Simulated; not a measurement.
# I2O2Br2, PBE: a self-consistent calculation at fixed positions

Program: an electronic-structure code (development build), plane waves with its own PAW datasets. The cell is disordered. It was generated, and needn't be a real material.

## Input

Lengths are in Å, energies in eV and positions fractional. Keys for the starting density, mixing and convergence are left out.

```yaml
crystal:
  lattice:
    - [4.858687, -0.058238, -0.060774]
    - [-0.375364, 5.405821, 0.440031]
    - [-0.425358, 0.80633, 5.469021]
  atoms:
    - { symbol: I, position: [0.433935, 0.280706, 0.061969] }
    - { symbol: I, position: [0.801571, 0.170288, 0.600646] }
    - { symbol: O, position: [0.783848, 0.625302, 0.758817] }
    - { symbol: O, position: [0.962698, 0.453804, 0.155874] }
    - { symbol: Br, position: [0.904963, 0.915156, 0.164036] }
    - { symbol: Br, position: [0.291131, 0.604251, 0.53175] }
kpoints:
  mp_grid: { grid: [4, 4, 4], shift: [0.0, 0.0, 0.5] }
magnetization:
  spin_polarized: false
scf:
  occupations: { method: fermi_dirac }
  lower_state_search: "off"
hamiltonian:
  pseudopotentials: { kind: paw }
  xc: pbe
basis:
  ecutwfc: 420
```

## Result

- Free energy: -21716.3629 eV per cell, -3619.3938 eV per atom (its zero depends on the PAW datasets)
- Energy extrapolated to zero smearing: -21716.2417 eV per cell
- Valence electrons: 60
- k-points at the start of the run: 32
- Spin: not polarised

Electrons near each atom are the smooth valence density's integral over a sphere (radii in Å: I 1.40, O 0.95, Br 1.40). The spheres may overlap, only waves up to 11 Å⁻¹ are summed, and the values aren't ionic charges.

| Atom | Electrons |
|---|---|
| I 1 | 14.78 |
| I 2 | 14.80 |
| O 3 | 5.22 |
| O 4 | 5.25 |
| Br 5 | 5.83 |
| Br 6 | 5.83 |

Long-wave Fourier components of the smooth valence density, as its integral over the cell times exp(-iG·r), in electrons:

| h k l | d, Å | Re | Im |
|---|---|---|---|
| 0 0 1 | 5.381 | 2.49 | 0.50 |
| 0 1 0 | 5.281 | -4.72 | -17.7 |
| 1 0 0 | 4.830 | 1.05 | 11.7 |
| 0 1 1 | 4.279 | -6.34 | -3.58 |
| 1 0 -1 | 3.735 | 1.96 | -8.19 |
| 1 -1 0 | 3.681 | -1.13 | -1.07 |
| 1 0 1 | 3.469 | -16.6 | -6.91 |
| 1 1 0 | 3.457 | 4.72 | 13.2 |
| 0 1 -1 | 3.407 | -3.01 | -5.19 |
| 1 -1 -1 | 3.393 | 16.8 | -14.3 |
| 1 1 1 | 3.041 | -8.96 | 11.5 |
| 1 1 -1 | 2.792 | -17.5 | 0.28 |
| 1 -1 1 | 2.776 | 6.38 | -17.1 |
| 0 0 2 | 2.691 | 4.65 | -21.1 |

This state isn't known to be the ground state.
